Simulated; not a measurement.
# Al4Pd3, r2SCAN with spin-orbit coupling: a self-consistent calculation at fixed positions

Program: an electronic-structure code (development build), plane waves with its own PAW datasets. The cell is a crystal's, with a point defect. It was generated, and needn't be a real material.

## Input

Lengths are in Å, energies in eV and positions fractional. Keys for the starting density, mixing and convergence are left out.

```yaml
crystal:
  lattice:
    - [6.354974, 0.176847, -0.13065]
    - [0.09198, 3.214016, 0.010482]
    - [-0.472991, 0.010315, 5.957499]
  atoms:
    - { symbol: Al, position: [0.318665, 0.256001, 0.913709] }
    - { symbol: Al, position: [0.676055, 0.753731, 0.061002] }
    - { symbol: Pd, position: [0.48404, 0.166736, 0.309064] }
    - { symbol: Pd, position: [0.497993, 0.819346, 0.671293] }
    - { symbol: Pd, position: [0.007748, 0.243479, 0.196997] }
    - { symbol: Al, position: [0.784424, 0.337813, 0.513607] }
    - { symbol: Al, position: [0.194872, 0.745157, 0.432226] }
kpoints:
  mp_grid: { grid: [3, 6, 3], shift: [0.0, 0.0, 0.5] }
magnetization:
  noncollinear: true
  spin_orbit: true
scf:
  occupations: { method: cold, width: 0.0168 }
hamiltonian:
  pseudopotentials: { kind: paw_fr }
  xc: r2scan
basis:
  ecutwfc: 500
```

## Result

- Free energy: -23098.1738 eV per cell, -3299.7391 eV per atom (its zero depends on the PAW datasets)
- Energy extrapolated to zero smearing: -23098.1738 eV per cell
- Valence electrons: 66
- k-points at the start of the run: 28
- Spin: spinor wavefunctions, with every site's spin moment under 0.01 μB

Electrons near each atom are the smooth valence density's integral over a sphere (radii in Å: Al 1.40, Pd 1.40). The spheres may overlap, only waves up to 11 Å⁻¹ are summed, and the values aren't ionic charges.

| Atom | Electrons |
|---|---|
| Al 1 | 2.17 |
| Al 2 | 2.22 |
| Pd 3 | 17.80 |
| Pd 4 | 17.77 |
| Pd 5 | 17.54 |
| Al 6 | 2.25 |
| Al 7 | 2.52 |

Long-wave Fourier components of the smooth valence density, as its integral over the cell times exp(-iG·r), in electrons:

| h k l | d, Å | Re | Im |
|---|---|---|---|
| 1 0 0 | 6.317 | -16.8 | -2.58 |
| 0 0 1 | 5.946 | -8.37 | -16.3 |
| 1 0 -1 | 4.563 | 16.7 | 13.8 |
| 1 0 1 | 4.129 | 13.4 | -12.7 |
| 0 1 0 | 3.210 | 11.5 | -11.6 |
| 2 0 0 | 3.159 | 34.5 | 1.38 |
| 0 0 2 | 2.973 | -22.9 | -8.49 |
| 1 1 0 | 2.930 | -11.5 | -12.7 |
| 2 0 -1 | 2.913 | -5.74 | 9.75 |
| 0 1 1 | 2.835 | -31.9 | -6.35 |
| 0 1 -1 | 2.815 | 24.0 | -3.35 |
| 1 0 -2 | 2.800 | 4.47 | 6.30 |
| 1 -1 0 | 2.798 | -8.43 | 10.6 |
| 2 0 1 | 2.681 | -4.71 | -11.4 |

This state isn't known to be the ground state.
